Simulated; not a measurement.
# Y3Pb3Mg3, PBE: a self-consistent calculation at fixed positions

Program: an electronic-structure code (development build), plane waves with its own PAW datasets. The cell is a known structure type with other elements put in, then strained and with its atoms displaced. It was generated, and needn't be a real material.

## Input

Lengths are in Å, energies in eV and positions fractional. Keys for the starting density, mixing and convergence are left out.

```yaml
crystal:
  lattice:
    - [4.0355, 7.279815, 0.073289]
    - [-4.175941, 7.360899, 0.154749]
    - [-0.044, 0.071113, 4.539821]
  atoms:
    - { symbol: "Y", position: [0.599803, 0.419477, 0.468957] }
    - { symbol: "Y", position: [0.408976, 0.994408, 0.49617] }
    - { symbol: "Y", position: [0.996591, 0.586636, 0.509133] }
    - { symbol: Pb, position: [0.340041, 0.325346, 0.013501] }
    - { symbol: Pb, position: [0.675083, 0.660769, 0.005877] }
    - { symbol: Pb, position: [0.998303, 0.00946, 0.499755] }
    - { symbol: Mg, position: [0.256352, 0.745662, 0.005835] }
    - { symbol: Mg, position: [0.748428, 0.001342, 0.995008] }
    - { symbol: Mg, position: [0.014414, 0.243226, 0.008548] }
kpoints:
  mp_grid: { grid: [3, 3, 4], shift: [0.5, 0.5, 0.0] }
magnetization:
  spin_polarized: false
scf:
  occupations: { method: fermi_dirac }
  lower_state_search: "off"
hamiltonian:
  pseudopotentials: { kind: paw }
  xc: pbe
basis:
  ecutwfc: 420
```

## Result

- Free energy: -53039.2361 eV per cell, -5893.2485 eV per atom (its zero depends on the PAW datasets)
- Energy extrapolated to zero smearing: -53039.0995 eV per cell
- Valence electrons: 105
- k-points at the start of the run: 19
- Spin: not polarised

Electrons near each atom are the smooth valence density's integral over a sphere (radii in Å: Y 1.40, Pb 1.40, Mg 1.40). The spheres may overlap, only waves up to 11 Å⁻¹ are summed, and the values aren't ionic charges.

| Atom | Electrons |
|---|---|
| Y 1 | 8.73 |
| Y 2 | 8.73 |
| Y 3 | 8.72 |
| Pb 4 | 12.12 |
| Pb 5 | 12.16 |
| Pb 6 | 12.15 |
| Mg 7 | 8.78 |
| Mg 8 | 8.79 |
| Mg 9 | 8.82 |

Long-wave Fourier components of the smooth valence density, as its integral over the cell times exp(-iG·r), in electrons:

| h k l | d, Å | Re | Im |
|---|---|---|---|
| 1 1 0 | 7.317 | 1.94 | -2.48 |
| 0 1 0 | 7.218 | 2.62 | -0.72 |
| 1 0 0 | 7.102 | 2.74 | 0.51 |
| 0 0 1 | 4.537 | 12.9 | -3.00 |
| 1 2 0 | 4.229 | 12.9 | 2.72 |
| 2 1 0 | 4.159 | 11.5 | -2.77 |
| 1 -1 0 | 4.105 | 13.4 | 1.73 |
| 1 1 1 | 3.911 | -7.60 | 0.48 |
| 0 1 1 | 3.898 | -7.39 | 1.04 |
| 1 0 -1 | 3.826 | -6.71 | -2.42 |
| 1 0 1 | 3.821 | -7.25 | 1.00 |
| 1 1 -1 | 3.804 | -5.96 | 2.82 |
| 0 1 -1 | 3.787 | -4.49 | -1.77 |
| 2 2 0 | 3.658 | 4.17 | -1.36 |

This state isn't known to be the ground state.
